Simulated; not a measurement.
# Re2LuTl2, PBE: a self-consistent calculation at fixed positions

Program: an electronic-structure code (development build), plane waves with its own PAW datasets. The cell is a known structure type with other elements put in, then strained and with its atoms displaced. It was generated, and needn't be a real material.

## Input

Lengths are in Å, energies in eV and positions fractional. Keys for the starting density, mixing and convergence are left out.

```yaml
crystal:
  lattice:
    - [-0.061577, 4.531771, -0.004052]
    - [4.550285, -0.061577, 0.019121]
    - [2.222137, 2.239804, -5.217038]
  atoms:
    - { symbol: Re, position: [0.749843, 0.27565, 0.550955] }
    - { symbol: Re, position: [0.30636, 0.745023, 0.521002] }
    - { symbol: Lu, position: [0.973178, 0.925772, 0.006376] }
    - { symbol: Tl, position: [0.376054, 0.37127, 0.268905] }
    - { symbol: Tl, position: [0.570979, 0.585409, 0.777271] }
kpoints:
  mp_grid: { grid: [4, 4, 4], shift: [0.0, 0.0, 0.5] }
magnetization:
  spin_polarized: false
scf:
  occupations: { method: fermi_dirac }
  lower_state_search: "off"
hamiltonian:
  pseudopotentials: { kind: paw }
  xc: pbe
basis:
  ecutwfc: 420
```

## Result

- Free energy: -59347.8160 eV per cell, -11869.5632 eV per atom (its zero depends on the PAW datasets)
- Energy extrapolated to zero smearing: -59347.7184 eV per cell
- Valence electrons: 81
- k-points at the start of the run: 32
- Spin: not polarised

Electrons near each atom are the smooth valence density's integral over a sphere (radii in Å: Re 1.40, Lu 1.40, Tl 1.40). The spheres may overlap, only waves up to 11 Å⁻¹ are summed, and the values aren't ionic charges.

| Atom | Electrons |
|---|---|
| Re 1 | 13.75 |
| Re 2 | 13.82 |
| Lu 3 | 22.71 |
| Tl 4 | 11.78 |
| Tl 5 | 12.23 |

Long-wave Fourier components of the smooth valence density, as its integral over the cell times exp(-iG·r), in electrons:

| h k l | d, Å | Re | Im |
|---|---|---|---|
| 0 0 1 | 5.224 | -1.63 | 4.49 |
| 0 1 0 | 4.184 | 1.62 | 7.22 |
| 1 0 1 | 4.159 | 10.6 | 1.69 |
| 0 1 1 | 4.158 | 10.4 | 7.25 |
| 1 0 0 | 4.154 | 1.20 | 1.58 |
| 1 -1 0 | 3.254 | 14.9 | -2.89 |
| 1 1 1 | 3.167 | 13.0 | 20.1 |
| 0 1 -1 | 2.777 | 21.6 | 10.0 |
| 1 -1 1 | 2.771 | 28.9 | -10.3 |
| 1 0 2 | 2.763 | 26.0 | 0.19 |
| 1 0 -1 | 2.759 | 26.4 | 5.65 |
| 0 1 2 | 2.754 | 20.5 | 6.83 |
| 1 -1 -1 | 2.753 | 30.5 | -2.34 |
| 1 1 0 | 2.714 | 30.4 | 7.08 |

This state isn't known to be the ground state.
